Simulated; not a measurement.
# O6F2Be4B2, PBEsol: a self-consistent calculation at fixed positions

Program: an electronic-structure code (development build), plane waves with its own PAW datasets. The cell is disordered. It was generated, and needn't be a real material.

## Input

Lengths are in Å, energies in eV and positions fractional. Keys for the starting density, mixing and convergence are left out.

```yaml
crystal:
  lattice:
    - [5.931793, -0.110106, 0.119978]
    - [-0.254428, 5.025095, 0.421931]
    - [-0.921381, 0.134169, 5.356561]
  atoms:
    - { symbol: O, position: [0.666606, 0.351867, 0.364483] }
    - { symbol: O, position: [0.288096, 0.602664, 0.305991] }
    - { symbol: F, position: [0.108678, 0.936338, 0.256729] }
    - { symbol: F, position: [0.339202, 0.207286, 0.360221] }
    - { symbol: Be, position: [0.84535, 0.20569, 0.030496] }
    - { symbol: Be, position: [0.611129, 0.76782, 0.128655] }
    - { symbol: Be, position: [0.62096, 0.642615, 0.655512] }
    - { symbol: Be, position: [0.150518, 0.326816, 0.703972] }
    - { symbol: B, position: [0.287436, 0.841901, 0.77133] }
    - { symbol: B, position: [0.967543, 0.683943, 0.969654] }
    - { symbol: O, position: [0.536026, 0.183957, 0.698874] }
    - { symbol: O, position: [0.83206, 0.044791, 0.600328] }
    - { symbol: O, position: [0.454992, 0.310241, 0.027783] }
    - { symbol: O, position: [0.932126, 0.638928, 0.437009] }
kpoints:
  mp_grid: { grid: [3, 4, 4], shift: [0.0, 0.0, 0.0] }
magnetization:
  spin_polarized: false
scf:
  occupations: { method: cold, width: 0.0138 }
  lower_state_search: "off"
hamiltonian:
  pseudopotentials: { kind: paw }
  xc: pbesol
basis:
  ecutwfc: 420
```

## Result

- Free energy: -5596.4497 eV per cell, -399.7464 eV per atom (its zero depends on the PAW datasets)
- Energy extrapolated to zero smearing: -5596.4495 eV per cell
- Valence electrons: 64
- k-points at the start of the run: 26
- Spin: not polarised

Electrons near each atom are the smooth valence density's integral over a sphere (radii in Å: O 0.95, F 0.96, Be 1.31, B 1.15). The spheres may overlap, only waves up to 11 Å⁻¹ are summed, and the values aren't ionic charges.

| Atom | Electrons |
|---|---|
| O 1 | 5.24 |
| O 2 | 5.22 |
| F 3 | 6.52 |
| F 4 | 6.51 |
| Be 5 | 1.07 |
| Be 6 | 1.13 |
| Be 7 | 1.13 |
| Be 8 | 1.02 |
| B 9 | 1.98 |
| B 10 | 2.01 |
| O 11 | 5.27 |
| O 12 | 5.26 |
| O 13 | 5.26 |
| O 14 | 5.27 |

Long-wave Fourier components of the smooth valence density, as the integral over the cell of the density times exp(-iG·r), in electrons:

| h k l | d, Å | Re | Im |
|---|---|---|---|
| 1 0 0 | 5.859 | -4.08 | -3.53 |
| 0 0 1 | 5.345 | -12.1 | -11.6 |
| 0 1 0 | 5.009 | 1.47 | -8.29 |
| 1 0 -1 | 4.265 | 6.31 | -0.87 |
| 1 -1 0 | 3.907 | 1.95 | -17.8 |
| 0 1 1 | 3.867 | 0.90 | 6.50 |
| 1 1 0 | 3.715 | 6.78 | 16.4 |
| 1 0 1 | 3.694 | -13.7 | -7.00 |
| 0 1 -1 | 3.474 | -3.46 | -4.21 |
| 1 -1 -1 | 3.463 | 10.7 | 6.82 |
| 1 1 -1 | 3.068 | 2.23 | 2.52 |
| 1 1 1 | 3.034 | -1.28 | -6.75 |
| 2 0 0 | 2.930 | 0.79 | 5.67 |
| 1 -1 1 | 2.915 | -5.65 | -3.74 |

This state isn't known to be the ground state.
